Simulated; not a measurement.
# LiS2Rb2, a composed functional: a self-consistent calculation at fixed positions

Program: an electronic-structure code (development build), plane waves with its own PAW datasets. The cell is a crystal's, with a point defect. It was generated, and needn't be a real material.

## Input

Lengths are in Å, energies in eV and positions fractional. Keys for the starting density, mixing and convergence are left out.

```yaml
crystal:
  lattice:
    - [4.525045, 0.059194, 0.005449]
    - [0.059194, 4.556961, -0.078673]
    - [0.008937, -0.129017, 7.175639]
  atoms:
    - { symbol: Li, position: [0.031084, 0.022036, 0.007837] }
    - { symbol: S, position: [0.004226, 0.498941, 0.184747] }
    - { symbol: S, position: [0.490306, 0.031825, 0.822698] }
    - { symbol: Rb, position: [0.978128, 0.469849, 0.708251] }
    - { symbol: Rb, position: [0.547112, 0.937046, 0.363226] }
kpoints:
  mp_grid: { grid: [4, 4, 3], shift: [0.0, 0.5, 0.5] }
magnetization:
  spin_polarized: false
scf:
  occupations: { method: gaussian, width: 0.0332 }
  lower_state_search: "off"
hamiltonian:
  pseudopotentials: { kind: paw }
  xc: { exchange: { slater: 0.57, b88: 0.43 }, correlation: pbe }
basis:
  ecutwfc: 420
```

## Result

- Free energy: -8343.3583 eV per cell, -1668.6717 eV per atom (its zero depends on the PAW datasets)
- Energy extrapolated to zero smearing: -8343.3555 eV per cell
- Valence electrons: 33
- k-points at the start of the run: 24
- Spin: not polarised

Electrons near each atom are the smooth valence density's integral over a sphere (radii in Å: Li 1.40, S 1.32, Rb 1.40). The spheres may overlap, only waves up to 11 Å⁻¹ are summed, and the values aren't ionic charges.

| Atom | Electrons |
|---|---|
| Li 1 | 2.68 |
| S 2 | 5.09 |
| S 3 | 5.12 |
| Rb 4 | 7.48 |
| Rb 5 | 7.46 |

Long-wave Fourier components of the smooth valence density, as its integral over the cell times exp(-iG·r), in electrons:

| h k l | d, Å | Re | Im |
|---|---|---|---|
| 0 0 1 | 7.172 | 0.30 | 1.35 |
| 0 1 0 | 4.554 | 1.74 | -0.01 |
| 1 0 0 | 4.524 | 2.36 | 1.80 |
| 0 1 -1 | 3.907 | -2.97 | 0.54 |
| 1 0 1 | 3.832 | 4.40 | 0.41 |
| 1 0 -1 | 3.821 | 3.24 | -3.92 |
| 0 1 1 | 3.784 | 3.43 | -3.95 |
| 0 0 2 | 3.586 | -7.65 | 2.49 |
| 1 1 0 | 3.252 | -13.1 | -2.09 |
| 1 -1 0 | 3.168 | -11.7 | 2.31 |
| 1 1 -1 | 2.988 | 2.72 | 0.86 |
| 1 1 1 | 2.937 | 4.01 | -0.54 |
| 1 -1 1 | 2.927 | 5.33 | -3.58 |
| 1 -1 -1 | 2.870 | 0.59 | -0.55 |

This state isn't known to be the ground state.
